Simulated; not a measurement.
# Mg2Sn2, PBE: a self-consistent calculation at fixed positions

Program: an electronic-structure code (development build), plane waves with its own PAW datasets. The cell is a known structure type with other elements put in, at an estimated volume. It was generated, and needn't be a real material.

## Input

Lengths are in Å, energies in eV and positions fractional. Keys for the starting density, mixing and convergence are left out.

```yaml
crystal:
  lattice:
    - [4.541556, 0.0, 0.0]
    - [0.0, 4.541556, 0.0]
    - [0.0, 0.0, 4.355134]
  atoms:
    - { symbol: Mg, position: [0.0, 0.5, 0.5] }
    - { symbol: Mg, position: [0.5, 0.0, 0.5] }
    - { symbol: Sn, position: [0.0, 0.0, 0.0] }
    - { symbol: Sn, position: [0.5, 0.5, 0.0] }
kpoints:
  mp_grid: { grid: [4, 4, 4], shift: [0.0, 0.0, 0.0] }
magnetization:
  spin_polarized: false
scf:
  occupations: { method: gaussian, width: 0.1233 }
  lower_state_search: "off"
hamiltonian:
  pseudopotentials: { kind: paw }
  xc: pbe
basis:
  ecutwfc: 420
```

## Result

- Free energy: -15896.3742 eV per cell, -3974.0935 eV per atom (its zero depends on the PAW datasets)
- Energy extrapolated to zero smearing: -15896.3593 eV per cell
- Valence electrons: 48
- k-points at the start of the run: 18
- Spin: not polarised

Electrons near each atom are the smooth valence density's integral over a sphere (radii in Å: Mg 1.40, Sn 1.40). The spheres may overlap, only waves up to 11 Å⁻¹ are summed, and the values aren't ionic charges.

| Atom | Electrons |
|---|---|
| Mg 1 | 8.90 |
| Mg 2 | 8.90 |
| Sn 3 | 12.28 |
| Sn 4 | 12.28 |

Long-wave Fourier components of the smooth valence density, as its integral over the cell times exp(-iG·r), in electrons:

| h k l | d, Å | Re | Im |
|---|---|---|---|
| 0 0 1 | 4.355 | 4.70 | 0.00 |
| 1 1 0 | 3.211 | 2.78 | 0.00 |
| 1 -1 0 | 3.211 | 2.78 | 0.00 |
| 1 1 1 | 2.585 | 27.2 | 0.00 |
| 1 1 -1 | 2.585 | 27.2 | 0.00 |
| 1 -1 1 | 2.585 | 27.2 | 0.00 |
| 1 -1 -1 | 2.585 | 27.2 | 0.00 |
| 0 2 0 | 2.271 | 24.5 | 0.00 |
| 2 0 0 | 2.271 | 24.5 | 0.00 |
| 0 0 2 | 2.178 | 23.5 | 0.00 |
| 0 2 1 | 2.014 | -1.09 | 0.00 |
| 0 2 -1 | 2.014 | -1.09 | 0.00 |
| 2 0 1 | 2.014 | -1.09 | 0.00 |
| 2 0 -1 | 2.014 | -1.09 | 0.00 |

This state isn't known to be the ground state.
